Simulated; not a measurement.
# CuCl2Ca2O2, PBE +U: a self-consistent calculation at fixed positions

Program: an electronic-structure code (development build), plane waves with its own PAW datasets. The cell is strained, with displaced atoms. It was generated, and needn't be a real material.

## Input

Lengths are in Å, energies in eV and positions fractional. Keys for the starting density, mixing and convergence are left out.

```yaml
crystal:
  lattice:
    - [-0.004192, 3.811306, 0.006434]
    - [3.831887, -0.004192, -0.016898]
    - [1.946682, 1.891055, -7.534227]
  atoms:
    - { symbol: Cu, position: [0.504176, 0.427192, 0.016125], spin: 1.0 }
    - { symbol: Cl, position: [0.336647, 0.235766, 0.358207] }
    - { symbol: Cl, position: [0.677383, 0.720965, 0.619177] }
    - { symbol: Ca, position: [0.098809, 0.148934, 0.783326] }
    - { symbol: Ca, position: [0.887701, 0.922323, 0.206985] }
    - { symbol: O, position: [0.504644, 0.954992, 0.999965] }
    - { symbol: O, position: [0.949409, 0.539807, 0.97831] }
kpoints:
  mp_grid: { grid: [5, 5, 3], shift: [0.0, 0.0, 0.0] }
magnetization:
  spin_polarized: true
scf:
  occupations: { method: fermi_dirac }
hamiltonian:
  pseudopotentials: { kind: paw }
  xc: pbe
  hubbard:
    projectors: all-electron-ortho-atomic
    sites:
      - { species: Cu, l: d, u_eff: 3.23 }
      - { species: Cl, l: p, u_eff: 0.0 }
    v: [{ species: [Cu, Cl], l: [d, p], v: 0.99, r_cut: 3.091 }]
basis:
  ecutwfc: 420
```

## Result

- Free energy: -13559.7185 eV per cell, -1937.1026 eV per atom (its zero depends on the PAW datasets)
- Energy extrapolated to zero smearing: -13559.7002 eV per cell
- Valence electrons: 65
- k-points at the start of the run: 38
- Spin: collinear
- Total spin moment of the cell: about 0.2 μB

Electrons near each atom are the smooth valence density's integral over a sphere (radii in Å: Cu 1.40, Cl 1.28, Ca 1.40, O 0.95). The spheres may overlap, only waves up to 11 Å⁻¹ are summed, and the values aren't ionic charges. The spin moments are the program's own, from other spheres that don't overlap.

| Atom | Electrons | Spin moment, μB |
|---|---|---|
| Cu 1 | 19.79 | 0.10 |
| Cl 2 | 6.31 | 0.00 |
| Cl 3 | 6.27 | 0.00 |
| Ca 4 | 8.46 | 0.00 |
| Ca 5 | 8.51 | 0.00 |
| O 6 | 5.69 | 0.03 |
| O 7 | 5.75 | 0.03 |

Long-wave Fourier components of the smooth valence density, as its integral over the cell times exp(-iG·r), in electrons:

| h k l | d, Å | Re | Im |
|---|---|---|---|
| 0 0 1 | 7.529 | 25.1 | -1.50 |
| 0 0 2 | 3.764 | 13.1 | -2.63 |
| 0 1 1 | 3.721 | -10.6 | -6.95 |
| 0 1 0 | 3.706 | -4.84 | -6.55 |
| 1 0 0 | 3.698 | -9.96 | 2.76 |
| 1 0 1 | 3.692 | -8.65 | 5.02 |
| 0 1 2 | 3.059 | -11.4 | 0.20 |
| 1 0 -1 | 3.040 | -12.2 | -1.07 |
| 0 1 -1 | 3.033 | -11.6 | -3.07 |
| 1 0 2 | 3.030 | -13.0 | 6.15 |
| 1 -1 0 | 2.705 | 19.9 | -5.68 |
| 1 1 1 | 2.699 | 20.7 | 2.00 |
| 1 -1 -1 | 2.553 | 6.16 | -4.41 |
| 1 1 2 | 2.544 | 5.74 | -0.19 |

This state isn't known to be the ground state.
